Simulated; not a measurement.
# Ir2BaIn9, a composed functional: a self-consistent calculation at fixed positions

Program: an electronic-structure code (development build), plane waves with its own PAW datasets. The cell is strained, with displaced atoms. It was generated, and needn't be a real material.

## Input

Lengths are in Å, energies in eV and positions fractional. Keys for the starting density, mixing and convergence are left out.

```yaml
crystal:
  lattice:
    - [4.301954, 7.690489, 0.015234]
    - [-4.359875, 7.723929, -0.015891]
    - [0.015008, -0.000183, 4.220916]
  atoms:
    - { symbol: Ir, position: [0.674893, 0.681192, 0.00552] }
    - { symbol: Ir, position: [0.327072, 0.347252, 0.017057] }
    - { symbol: Ba, position: [0.989602, 0.969813, 0.96258] }
    - { symbol: In, position: [0.388276, 0.804436, 0.562311] }
    - { symbol: In, position: [0.229977, 0.203979, 0.538224] }
    - { symbol: In, position: [0.762384, 0.456165, 0.479219] }
    - { symbol: In, position: [0.595396, 0.206924, 0.534156] }
    - { symbol: In, position: [0.828822, 0.766651, 0.51589] }
    - { symbol: In, position: [0.17469, 0.567072, 0.437588] }
    - { symbol: In, position: [0.999317, 0.523902, 0.947133] }
    - { symbol: In, position: [0.524619, 0.489753, 0.993403] }
    - { symbol: In, position: [0.538016, 0.003362, 0.904479] }
kpoints:
  mp_grid: { grid: [3, 3, 4], shift: [0.0, 0.5, 0.0] }
magnetization:
  spin_polarized: false
scf:
  occupations: { method: methfessel_paxton, width: 0.0866 }
  lower_state_search: "off"
hamiltonian:
  pseudopotentials: { kind: paw }
  xc: { exchange: r2scan, correlation: pbe }
basis:
  ecutwfc: 500
```

## Result

- Free energy: -80361.6243 eV per cell, -6696.8020 eV per atom (its zero depends on the PAW datasets)
- Energy extrapolated to zero smearing: -80361.6249 eV per cell
- Valence electrons: 161
- k-points at the start of the run: 19
- Spin: not polarised

Electrons near each atom are the smooth valence density's integral over a sphere (radii in Å: Ir 1.40, Ba 1.40, In 1.40). The spheres may overlap, only waves up to 11 Å⁻¹ are summed, and the values aren't ionic charges.

| Atom | Electrons |
|---|---|
| Ir 1 | 16.30 |
| Ir 2 | 16.30 |
| Ba 3 | 7.36 |
| In 4 | 11.44 |
| In 5 | 11.50 |
| In 6 | 11.56 |
| In 7 | 11.55 |
| In 8 | 11.74 |
| In 9 | 11.79 |
| In 10 | 11.96 |
| In 11 | 11.62 |
| In 12 | 11.76 |

Long-wave Fourier components of the smooth valence density, as its integral over the cell times exp(-iG·r), in electrons:

| h k l | d, Å | Re | Im |
|---|---|---|---|
| 1 1 0 | 7.707 | -31.1 | 9.55 |
| 0 1 0 | 7.576 | -29.5 | 5.45 |
| 1 0 0 | 7.527 | -22.9 | 4.18 |
| 1 2 0 | 4.434 | 20.2 | -3.08 |
| 2 1 0 | 4.404 | 8.98 | 7.06 |
| 1 -1 0 | 4.331 | 13.8 | -9.70 |
| 0 0 1 | 4.221 | 1.93 | 12.4 |
| 2 2 0 | 3.853 | -2.36 | -11.0 |
| 0 2 0 | 3.788 | 1.43 | -1.89 |
| 2 0 0 | 3.763 | -6.92 | -6.09 |
| 1 1 -1 | 3.702 | -9.81 | 9.32 |
| 1 1 1 | 3.702 | -4.12 | -3.26 |
| 0 1 -1 | 3.697 | -9.50 | -8.64 |
| 1 0 1 | 3.691 | -11.9 | -2.28 |

This state isn't known to be the ground state.
